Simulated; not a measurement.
# Hg2CdSnF4, PBE: a self-consistent calculation at fixed positions

Program: an electronic-structure code (development build), plane waves with its own PAW datasets. The cell is a known structure type with other elements put in, then strained and with its atoms displaced. It was generated, and needn't be a real material.

## Input

Lengths are in Å, energies in eV and positions fractional. Keys for the starting density, mixing and convergence are left out.

```yaml
crystal:
  lattice:
    - [-3.478683, 3.385708, 2.974911]
    - [3.488955, -3.410933, 3.01635]
    - [3.517913, 3.450163, -3.004358]
  atoms:
    - { symbol: Hg, position: [0.482822, 0.032076, 0.525793] }
    - { symbol: Hg, position: [0.00818, 0.494131, 0.494675] }
    - { symbol: Cd, position: [0.529801, 0.509313, 0.008784] }
    - { symbol: Sn, position: [0.999941, 0.994889, 0.027424] }
    - { symbol: F, position: [0.411647, 0.418481, 0.343965] }
    - { symbol: F, position: [0.544756, 0.951323, 0.002212] }
    - { symbol: F, position: [0.01311, 0.034089, 0.608118] }
    - { symbol: F, position: [0.93988, 0.566988, 0.998658] }
kpoints:
  mp_grid: { grid: [4, 4, 4], shift: [0.5, 0.5, 0.5] }
magnetization:
  spin_polarized: false
scf:
  occupations: { method: fermi_dirac, width: 0.052 }
  lower_state_search: "off"
hamiltonian:
  pseudopotentials: { kind: paw }
  xc: pbe
basis:
  ecutwfc: 420
```

## Result

- Free energy: -45137.3086 eV per cell, -5642.1636 eV per atom (its zero depends on the PAW datasets)
- Energy extrapolated to zero smearing: -45137.2973 eV per cell
- Valence electrons: 102
- k-points at the start of the run: 32
- Spin: not polarised

Electrons near each atom are the smooth valence density's integral over a sphere (radii in Å: Hg 1.40, Cd 1.40, Sn 1.40, F 0.96). The spheres may overlap, only waves up to 11 Å⁻¹ are summed, and the values aren't ionic charges.

| Atom | Electrons |
|---|---|
| Hg 1 | 18.48 |
| Hg 2 | 18.47 |
| Cd 3 | 18.53 |
| Sn 4 | 12.00 |
| F 5 | 6.66 |
| F 6 | 6.62 |
| F 7 | 6.61 |
| F 8 | 6.66 |

Long-wave Fourier components of the smooth valence density, as its integral over the cell times exp(-iG·r), in electrons:

| h k l | d, Å | Re | Im |
|---|---|---|---|
| 0 0 1 | 4.921 | -1.12 | -1.99 |
| 1 -1 0 | 4.865 | -1.77 | -5.97 |
| 0 1 0 | 4.561 | -5.18 | -2.43 |
| 1 0 -1 | 4.546 | -6.16 | 7.40 |
| 0 1 -1 | 4.525 | -5.85 | 1.82 |
| 1 0 0 | 4.487 | -4.77 | 0.77 |
| 1 -1 -1 | 3.503 | 33.4 | 4.32 |
| 1 -1 1 | 3.418 | 33.6 | -5.93 |
| 1 1 -1 | 2.995 | 24.4 | -3.09 |
| 1 0 -2 | 2.777 | -4.07 | 10.7 |
| 0 1 1 | 2.775 | -7.07 | 18.4 |
| 1 -2 0 | 2.764 | -4.93 | 6.39 |
| 0 1 -2 | 2.750 | -3.98 | 17.8 |
| 2 -1 -1 | 2.748 | -0.70 | -18.2 |

This state isn't known to be the ground state.
